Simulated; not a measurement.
# Ti2As4, r2SCAN +U: a self-consistent calculation at fixed positions

Program: an electronic-structure code (development build), plane waves with its own PAW datasets. The cell is a known structure type with other elements put in, then strained and with its atoms displaced. It was generated, and needn't be a real material.

## Input

Lengths are in Å, energies in eV and positions fractional. Keys for the starting density, mixing and convergence are left out.

```yaml
crystal:
  lattice:
    - [5.473486, 0.003723, -0.036793]
    - [0.003723, 5.517215, -0.032656]
    - [-0.023693, -0.021029, 3.589509]
  atoms:
    - { symbol: Ti, position: [0.007158, 0.986811, 0.015749] }
    - { symbol: Ti, position: [0.497056, 0.496296, 0.514314] }
    - { symbol: As, position: [0.301495, 0.3112, 0.996017] }
    - { symbol: As, position: [0.211337, 0.822873, 0.4903] }
    - { symbol: As, position: [0.702558, 0.683827, 0.002023] }
    - { symbol: As, position: [0.804784, 0.183491, 0.517526] }
kpoints:
  mp_grid: { grid: [4, 3, 5], shift: [0.5, 0.5, 0.5] }
magnetization:
  spin_polarized: false
scf:
  occupations: { method: gaussian, width: 0.0145 }
  lower_state_search: "off"
hamiltonian:
  pseudopotentials: { kind: paw }
  xc: r2scan
  hubbard:
    projectors: all-electron-ortho-atomic
    sites: [{ species: Ti, l: d, u_eff: 6.57 }]
basis:
  ecutwfc: 500
```

## Result

- Free energy: -24454.0040 eV per cell, -4075.6673 eV per atom (its zero depends on the PAW datasets)
- Energy extrapolated to zero smearing: -24454.0037 eV per cell
- Valence electrons: 84
- k-points at the start of the run: 30
- Spin: not polarised

Electrons near each atom are the smooth valence density's integral over a sphere (radii in Å: Ti 1.40, As 1.40). The spheres may overlap, only waves up to 11 Å⁻¹ are summed, and the values aren't ionic charges.

| Atom | Electrons |
|---|---|
| Ti 1 | 11.64 |
| Ti 2 | 11.60 |
| As 3 | 14.43 |
| As 4 | 14.50 |
| As 5 | 14.42 |
| As 6 | 14.36 |

Eigenvalues of the Hubbard occupation matrices (for one spin):

- Ti 1 3d: 0.09 0.13 0.16 0.48 0.54
- Ti 2 3d: 0.08 0.13 0.14 0.49 0.53

Long-wave Fourier components of the smooth valence density, as its integral over the cell times exp(-iG·r), in electrons:

| h k l | d, Å | Re | Im |
|---|---|---|---|
| 0 1 0 | 5.517 | 0.87 | 0.23 |
| 1 0 0 | 5.473 | -0.44 | -0.92 |
| 1 1 0 | 3.888 | 22.6 | -0.99 |
| 1 -1 0 | 3.883 | 23.0 | -1.28 |
| 0 0 1 | 3.589 | 0.08 | 0.61 |
| 0 1 -1 | 3.025 | -3.92 | 2.01 |
| 1 0 -1 | 3.020 | 3.81 | 1.46 |
| 0 1 1 | 2.992 | 0.08 | -0.49 |
| 1 0 1 | 2.983 | 1.14 | -0.95 |
| 0 2 0 | 2.759 | -12.0 | 1.50 |
| 2 0 0 | 2.737 | -17.6 | 1.62 |
| 1 1 -1 | 2.661 | -31.8 | 0.90 |
| 1 -1 -1 | 2.637 | 33.1 | -1.45 |
| 1 -1 1 | 2.634 | 30.7 | -1.92 |

This state isn't known to be the ground state.
